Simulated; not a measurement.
# Pd2Sn4Li2O3Pr, a composed functional: a self-consistent calculation at fixed positions

Program: an electronic-structure code (development build), plane waves with its own PAW datasets. The cell is a stack of two films. It was generated, and needn't be a real material.

## Input

Lengths are in Å, energies in eV and positions fractional. Keys for the starting density, mixing and convergence are left out.

```yaml
crystal:
  lattice:
    - [4.008917, -0.045427, 0.007115]
    - [-1.183161, 4.611068, -0.017072]
    - [0.021262, -0.039252, 12.048618]
  atoms:
    - { symbol: Pd, position: [0.661321, 0.891461, 0.157269] }
    - { symbol: Pd, position: [0.008796, 0.574744, 0.452845] }
    - { symbol: Sn, position: [0.350669, 0.23274, 0.075756] }
    - { symbol: Sn, position: [0.674572, 0.879269, 0.36354] }
    - { symbol: Sn, position: [0.986697, 0.546192, 0.219476] }
    - { symbol: Sn, position: [0.33414, 0.232552, 0.512152] }
    - { symbol: Li, position: [0.610248, 0.132185, 0.709754] }
    - { symbol: Li, position: [0.636612, 0.018982, 0.93237] }
    - { symbol: O, position: [0.135776, 0.414702, 0.650232] }
    - { symbol: O, position: [0.621002, 0.832558, 0.775334] }
    - { symbol: O, position: [0.637082, 0.353444, 0.86327] }
    - { symbol: Pr, position: [0.148238, 0.580696, 0.819817] }
kpoints:
  mp_grid: { grid: [5, 4, 2], shift: [0.0, 0.5, 0.0] }
magnetization:
  spin_polarized: false
scf:
  occupations: { method: fermi_dirac }
  lower_state_search: standard
hamiltonian:
  pseudopotentials: { kind: paw }
  xc: { exchange: r2scan, correlation: pbesol }
basis:
  ecutwfc: 500
```

## Result

- Free energy: -47261.6411 eV per cell, -3938.4701 eV per atom (its zero depends on the PAW datasets)
- Energy extrapolated to zero smearing: -47261.4987 eV per cell
- Valence electrons: 129
- k-points at the start of the run: 20
- Spin: not polarised

Electrons near each atom are the smooth valence density's integral over a sphere (radii in Å: Pd 1.40, Sn 1.40, Li 1.40, O 0.95, Pr 1.40). The spheres may overlap, only waves up to 11 Å⁻¹ are summed, and the values aren't ionic charges.

| Atom | Electrons |
|---|---|
| Pd 1 | 17.61 |
| Pd 2 | 17.49 |
| Sn 3 | 12.30 |
| Sn 4 | 12.41 |
| Sn 5 | 12.35 |
| Sn 6 | 12.33 |
| Li 7 | 3.90 |
| Li 8 | 3.56 |
| O 9 | 5.67 |
| O 10 | 5.77 |
| O 11 | 5.73 |
| Pr 12 | 10.70 |

Long-wave Fourier components of the smooth valence density, as its integral over the cell times exp(-iG·r), in electrons:

| h k l | d, Å | Re | Im |
|---|---|---|---|
| 0 0 1 | 12.048 | -6.38 | -18.0 |
| 0 0 2 | 6.024 | -2.17 | 0.45 |
| 0 1 0 | 4.597 | -10.9 | 5.06 |
| 0 1 -1 | 4.304 | -1.70 | 6.71 |
| 0 1 1 | 4.286 | 23.8 | -12.6 |
| 0 0 3 | 4.016 | -35.2 | -19.9 |
| 1 0 0 | 3.872 | -1.41 | 4.85 |
| 1 0 1 | 3.688 | -2.64 | 3.25 |
| 1 0 -1 | 3.684 | -29.4 | 10.5 |
| 0 1 -2 | 3.666 | 11.7 | -11.3 |
| 0 1 2 | 3.643 | -14.4 | -29.4 |
| 1 -1 0 | 3.433 | -12.5 | 10.2 |
| 1 -1 1 | 3.307 | 6.38 | 0.49 |
| 1 -1 -1 | 3.296 | 1.92 | 5.02 |

This state isn't known to be the ground state.
